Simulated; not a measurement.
# O4Ir, r2SCAN: a self-consistent calculation at fixed positions

Program: an electronic-structure code (development build), plane waves with its own PAW datasets. The cell is a known structure type with other elements put in, at an estimated volume. It was generated, and needn't be a real material.

## Input

Lengths are in Å, energies in eV and positions fractional. Keys for the starting density, mixing and convergence are left out.

```yaml
crystal:
  lattice:
    - [0.0, 4.503677, 0.0]
    - [4.314363, -2.251838, 0.0]
    - [2.214643, 0.0, -4.18273]
  atoms:
    - { symbol: O, position: [0.34, 0.26, 0.07] }
    - { symbol: O, position: [0.08, 0.74, 0.93] }
    - { symbol: O, position: [0.9, 0.22, 0.69] }
    - { symbol: O, position: [0.68, 0.78, 0.31] }
    - { symbol: Ir, position: [0.0, 0.0, 0.0] }
kpoints:
  mp_grid: { grid: [5, 5, 4], shift: [0.0, 0.0, 0.5] }
magnetization:
  spin_polarized: false
scf:
  occupations: { method: fermi_dirac, width: 0.1155 }
  lower_state_search: "off"
hamiltonian:
  pseudopotentials: { kind: paw }
  xc: r2scan
basis:
  ecutwfc: 500
```

## Result

- Free energy: -14212.5038 eV per cell, -2842.5008 eV per atom (its zero depends on the PAW datasets)
- Energy extrapolated to zero smearing: -14212.4098 eV per cell
- Valence electrons: 41
- k-points at the start of the run: 30
- Spin: not polarised

Electrons near each atom are the smooth valence density's integral over a sphere (radii in Å: O 0.95, Ir 1.40). The spheres may overlap, only waves up to 11 Å⁻¹ are summed, and the values aren't ionic charges.

| Atom | Electrons |
|---|---|
| O 1 | 5.89 |
| O 2 | 5.89 |
| O 3 | 5.86 |
| O 4 | 5.86 |
| Ir 5 | 19.36 |

Long-wave Fourier components of the smooth valence density, as the integral over the cell of the density times exp(-iG·r), in electrons:

| h k l | d, Å | Re | Im |
|---|---|---|---|
| 0 0 1 | 4.183 | 17.6 | 0.00 |
| 1 0 0 | 3.878 | 15.2 | 0.84 |
| 1 -1 0 | 3.878 | 15.2 | 0.84 |
| 0 1 1 | 3.856 | 15.1 | 0.00 |
| 0 1 0 | 3.813 | 12.7 | 0.00 |
| 1 0 1 | 3.256 | 11.6 | 0.00 |
| 1 -1 -1 | 3.256 | 11.6 | 0.00 |
| 1 0 -1 | 2.557 | 8.22 | -13.8 |
| 1 -1 1 | 2.557 | 8.22 | -13.8 |
| 1 1 1 | 2.403 | 7.58 | 14.2 |
| 1 -2 -1 | 2.403 | 7.58 | 14.2 |
| 0 1 2 | 2.357 | -4.30 | 0.00 |
| 0 1 -1 | 2.327 | 2.81 | 0.00 |
| 2 -1 0 | 2.252 | -5.12 | 0.00 |

This state isn't known to be the ground state.
